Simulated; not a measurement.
# BiRbF6, PBE: a self-consistent calculation at fixed positions

Program: an electronic-structure code (development build), plane waves with its own PAW datasets. The cell is disordered. It was generated, and needn't be a real material.

## Input

Lengths are in Å, energies in eV and positions fractional. Keys for the starting density, mixing and convergence are left out.

```yaml
crystal:
  lattice:
    - [5.309952, 0.39633, -0.485535]
    - [-0.438727, 5.070096, 0.101629]
    - [0.55699, 0.551886, 5.365229]
  atoms:
    - { symbol: Bi, position: [0.908317, 0.743483, 0.338827] }
    - { symbol: Rb, position: [0.383406, 0.823431, 0.82481] }
    - { symbol: F, position: [0.892664, 0.100138, 0.763892] }
    - { symbol: F, position: [0.704261, 0.390418, 0.65217] }
    - { symbol: F, position: [0.040909, 0.231341, 0.177573] }
    - { symbol: F, position: [0.169184, 0.319451, 0.486741] }
    - { symbol: F, position: [0.759696, 0.404852, 0.024065] }
    - { symbol: F, position: [0.543234, 0.066985, 0.295645] }
kpoints:
  mp_grid: { grid: [4, 4, 4], shift: [0.0, 0.5, 0.0] }
magnetization:
  spin_polarized: false
scf:
  occupations: { method: fermi_dirac }
  lower_state_search: "off"
hamiltonian:
  pseudopotentials: { kind: paw }
  xc: pbe
basis:
  ecutwfc: 420
```

## Result

- Free energy: -20505.3340 eV per cell, -2563.1668 eV per atom (its zero depends on the PAW datasets)
- Energy extrapolated to zero smearing: -20505.2012 eV per cell
- Valence electrons: 66
- k-points at the start of the run: 32
- Spin: not polarised

Electrons near each atom are the smooth valence density's integral over a sphere (radii in Å: Bi 1.40, Rb 1.40, F 0.96). The spheres may overlap, only waves up to 11 Å⁻¹ are summed, and the values aren't ionic charges.

| Atom | Electrons |
|---|---|
| Bi 1 | 12.26 |
| Rb 2 | 7.44 |
| F 3 | 6.51 |
| F 4 | 6.51 |
| F 5 | 6.49 |
| F 6 | 6.51 |
| F 7 | 6.49 |
| F 8 | 6.55 |

Long-wave Fourier components of the smooth valence density, as its integral over the cell times exp(-iG·r), in electrons:

| h k l | d, Å | Re | Im |
|---|---|---|---|
| 0 0 1 | 5.387 | -5.38 | -5.64 |
| 1 0 0 | 5.345 | 11.3 | 13.1 |
| 0 1 0 | 5.057 | 1.36 | -9.62 |
| 0 1 1 | 3.913 | 2.55 | -2.22 |
| 1 0 1 | 3.835 | -3.13 | -4.19 |
| 1 0 -1 | 3.754 | -2.70 | 9.41 |
| 1 -1 0 | 3.703 | -4.69 | -1.07 |
| 1 1 0 | 3.645 | -1.53 | -7.96 |
| 0 1 -1 | 3.496 | -0.86 | 0.91 |
| 1 1 1 | 3.162 | 19.7 | 7.78 |
| 1 -1 -1 | 3.153 | -1.70 | 5.14 |
| 1 -1 1 | 2.959 | -11.1 | -1.92 |
| 1 1 -1 | 2.893 | 0.77 | -28.8 |
| 0 0 2 | 2.693 | -9.34 | 3.39 |

This state isn't known to be the ground state.
